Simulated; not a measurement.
# Si2Zr4, a composed functional: a self-consistent calculation at fixed positions

Program: an electronic-structure code (development build), plane waves with its own PAW datasets. The cell is strained, with displaced atoms. It was generated, and needn't be a real material.

## Input

Lengths are in Å, energies in eV and positions fractional. Keys for the starting density, mixing and convergence are left out.

```yaml
crystal:
  lattice:
    - [0.003874, 0.002742, 5.41035]
    - [3.323443, -3.324497, 2.705868]
    - [3.311325, 3.316252, -2.701123]
  atoms:
    - { symbol: Si, position: [0.231295, 0.006005, 0.011449] }
    - { symbol: Si, position: [0.718106, 0.005077, 0.03399] }
    - { symbol: Zr, position: [0.64639, 0.491184, 0.812847] }
    - { symbol: Zr, position: [0.150424, 0.217097, 0.536796] }
    - { symbol: Zr, position: [0.271192, 0.547455, 0.168051] }
    - { symbol: Zr, position: [0.813854, 0.851365, 0.480335] }
kpoints:
  mp_grid: { grid: [3, 2, 2], shift: [0, 0, 0] }
magnetization:
  spin_polarized: false
scf:
  occupations: { method: fermi_dirac }
hamiltonian:
  pseudopotentials: { kind: paw }
  xc: { exchange: pbe, correlation: pbe, exx: { coeff: 0.293 } }
basis:
  ecutwfc: 420
```

## Result

The hybrid ran on the mesh above. Its free energy and density were then corrected to a 4×4×4 mesh, by adding the change that a PBE run showed between the two meshes.

- Free energy: -18021.8601 eV per cell, -3003.6434 eV per atom (its zero depends on the PAW datasets)
- Valence electrons: 56
- k-points at the start of the run: 8
- Spin: not polarised

Electrons near each atom are the smooth valence density's integral over a sphere (radii in Å: Si 1.40, Zr 1.40). The spheres may overlap, only waves up to 11 Å⁻¹ are summed, and the values aren't ionic charges.

| Atom | Electrons |
|---|---|
| Si 1 | 3.61 |
| Si 2 | 3.68 |
| Zr 3 | 9.93 |
| Zr 4 | 9.94 |
| Zr 5 | 10.01 |
| Zr 6 | 10.05 |

Long-wave Fourier components of the smooth valence density, as its integral over the cell times exp(-iG·r), in electrons:

| h k l | d, Å | Re | Im |
|---|---|---|---|
| 0 1 0 | 4.700 | -5.26 | 0.42 |
| 0 0 1 | 4.689 | -4.77 | 0.67 |
| 1 0 0 | 4.197 | 1.78 | -0.75 |
| 1 1 0 | 4.196 | -1.13 | 2.25 |
| 1 1 -1 | 4.193 | -1.76 | -1.16 |
| 1 0 -1 | 4.190 | -0.14 | 0.25 |
| 0 1 -1 | 3.322 | -12.2 | 2.94 |
| 0 1 1 | 3.317 | -3.82 | 0.54 |
| 2 1 -1 | 2.705 | 18.2 | 3.27 |
| 1 -1 0 | 2.606 | 10.9 | 3.83 |
| 1 2 -1 | 2.605 | 12.6 | -2.71 |
| 1 2 0 | 2.605 | -15.6 | 2.86 |
| 1 0 1 | 2.603 | -12.2 | -3.20 |
| 1 -1 -1 | 2.603 | -16.0 | -5.89 |

This state isn't known to be the ground state.
